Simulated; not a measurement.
# Bi4Cm4, PBE: a self-consistent calculation at fixed positions

Program: an electronic-structure code (development build), plane waves with its own PAW datasets. The cell is strained, with displaced atoms. It was generated, and needn't be a real material.

## Input

Lengths are in Å, energies in eV and positions fractional. Keys for the starting density, mixing and convergence are left out.

```yaml
crystal:
  lattice:
    - [-3.246615, 6.294709, 3.22798]
    - [3.115083, -3.118962, 6.267644]
    - [3.257807, 3.174698, -0.043494]
  atoms:
    - { symbol: Bi, position: [0.014636, 0.991369, 0.987269] }
    - { symbol: Bi, position: [0.006427, 0.487068, 0.506245] }
    - { symbol: Bi, position: [0.513558, 0.761804, 0.731621] }
    - { symbol: Bi, position: [0.483011, 0.255556, 0.26246] }
    - { symbol: Cm, position: [0.243507, 0.382378, 0.884581] }
    - { symbol: Cm, position: [0.250895, 0.871038, 0.373883] }
    - { symbol: Cm, position: [0.750062, 0.124115, 0.616733] }
    - { symbol: Cm, position: [0.751867, 0.619327, 0.129487] }
kpoints:
  mp_grid: { grid: [3, 3, 4], shift: [0.5, 0.0, 0.5] }
magnetization:
  spin_polarized: false
scf:
  occupations: { method: fermi_dirac }
  lower_state_search: "off"
hamiltonian:
  pseudopotentials: { kind: paw }
  xc: pbe
basis:
  ecutwfc: 420
```

## Result

- Free energy: -114349.9141 eV per cell, -14293.7393 eV per atom (its zero depends on the PAW datasets)
- Energy extrapolated to zero smearing: -114348.4017 eV per cell
- Valence electrons: 132
- k-points at the start of the run: 18
- Spin: not polarised

Electrons near each atom are the smooth valence density's integral over a sphere (radii in Å: Bi 1.40, Cm 1.40). The spheres may overlap, only waves up to 11 Å⁻¹ are summed, and the values aren't ionic charges.

| Atom | Electrons |
|---|---|
| Bi 1 | 13.03 |
| Bi 2 | 13.07 |
| Bi 3 | 13.05 |
| Bi 4 | 13.03 |
| Cm 5 | 15.48 |
| Cm 6 | 15.46 |
| Cm 7 | 15.44 |
| Cm 8 | 15.44 |

Long-wave Fourier components of the smooth valence density, as its integral over the cell times exp(-iG·r), in electrons:

| h k l | d, Å | Re | Im |
|---|---|---|---|
| 0 1 0 | 7.557 | -0.57 | 0.07 |
| 1 0 0 | 7.409 | 0.81 | -2.05 |
| 1 -1 0 | 5.790 | 0.16 | 0.59 |
| 1 1 0 | 4.902 | -2.26 | -0.73 |
| 0 0 1 | 4.386 | -2.27 | -0.11 |
| 1 0 1 | 4.308 | 0.71 | -0.28 |
| 0 1 1 | 3.867 | -1.70 | 2.53 |
| 1 -1 1 | 3.832 | -0.47 | -3.89 |
| 0 2 0 | 3.779 | 1.43 | 4.81 |
| 0 1 -1 | 3.725 | -7.80 | -1.07 |
| 2 0 0 | 3.705 | -8.06 | -2.70 |
| 1 1 1 | 3.659 | -7.50 | -0.22 |
| 1 -2 0 | 3.616 | -7.88 | -1.36 |
| 2 -1 0 | 3.567 | -1.72 | -0.01 |

This state isn't known to be the ground state.
